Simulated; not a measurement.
# Ag4Y2In2, a composed functional: a self-consistent calculation at fixed positions

Program: an electronic-structure code (development build), plane waves with its own PAW datasets. The cell is a slab in vacuum. It was generated, and needn't be a real material.

## Input

Lengths are in Å, energies in eV and positions fractional. Keys for the starting density, mixing and convergence are left out.

```yaml
crystal:
  lattice:
    - [4.88947, 0.0, 0.0]
    - [2.508646, 4.14858, 0.0]
    - [0.0, 0.0, 23.72679277]
  atoms:
    - { symbol: Ag, position: [0.350686, 0.386653, 0.41185003] }
    - { symbol: Ag, position: [0.722747, 0.712292, 0.56319145] }
    - { symbol: Ag, position: [0.058998, 0.997151, 0.48380592] }
    - { symbol: Ag, position: [0.381563, 0.355992, 0.64175521] }
    - { symbol: "Y", position: [0.642821, 0.733158, 0.45743373] }
    - { symbol: "Y", position: [0.050022, 0.020426, 0.59661037] }
    - { symbol: In, position: [0.999556, 0.042228, 0.3582448] }
    - { symbol: In, position: [0.315437, 0.425339, 0.53527077] }
kpoints:
  mp_grid: { grid: [4, 4, 1], shift: [0.0, 0.0, 0.0] }
magnetization:
  spin_polarized: false
scf:
  occupations: { method: fermi_dirac, width: 0.0149 }
  lower_state_search: "off"
hamiltonian:
  pseudopotentials: { kind: paw }
  xc: { exchange: r2scan, correlation: pbe }
efield:
  axis: 3
  dipole_correction: true
basis:
  ecutwfc: 500
```

## Result

- Free energy: -49352.5857 eV per cell, -6169.0732 eV per atom (its zero depends on the PAW datasets)
- Energy extrapolated to zero smearing: -49352.5816 eV per cell
- Valence electrons: 124
- k-points at the start of the run: 10
- Spin: not polarised

Electrons near each atom are the smooth valence density's integral over a sphere (radii in Å: Ag 1.40, Y 1.40, In 1.40). The spheres may overlap, only waves up to 11 Å⁻¹ are summed, and the values aren't ionic charges.

| Atom | Electrons |
|---|---|
| Ag 1 | 18.13 |
| Ag 2 | 18.40 |
| Ag 3 | 18.39 |
| Ag 4 | 18.14 |
| Y 5 | 9.07 |
| Y 6 | 9.00 |
| In 7 | 11.29 |
| In 8 | 11.78 |

Long-wave Fourier components of the smooth valence density, as the integral over the cell of the density times exp(-iG·r), in electrons:

| h k l | d, Å | Re | Im |
|---|---|---|---|
| 0 0 1 | 23.727 | -104 | 6.26 |
| 0 0 2 | 11.863 | 56.6 | -8.55 |
| 0 0 3 | 7.909 | -9.24 | 5.91 |
| 0 0 4 | 5.932 | -15.7 | -1.02 |
| 0 0 5 | 4.745 | 15.4 | -2.08 |
| 1 1 0 | 4.241 | 7.91 | 18.2 |
| 1 0 0 | 4.184 | -0.74 | -18.5 |
| 1 1 1 | 4.175 | -10.8 | -21.5 |
| 1 1 -1 | 4.175 | 0.42 | -2.62 |
| 0 1 0 | 4.149 | -2.43 | -7.41 |
| 1 0 1 | 4.120 | -0.68 | 3.95 |
| 1 0 -1 | 4.120 | -0.24 | 23.1 |
| 0 1 1 | 4.087 | 1.07 | -7.17 |
| 0 1 -1 | 4.087 | 1.72 | 10.7 |

This state isn't known to be the ground state.
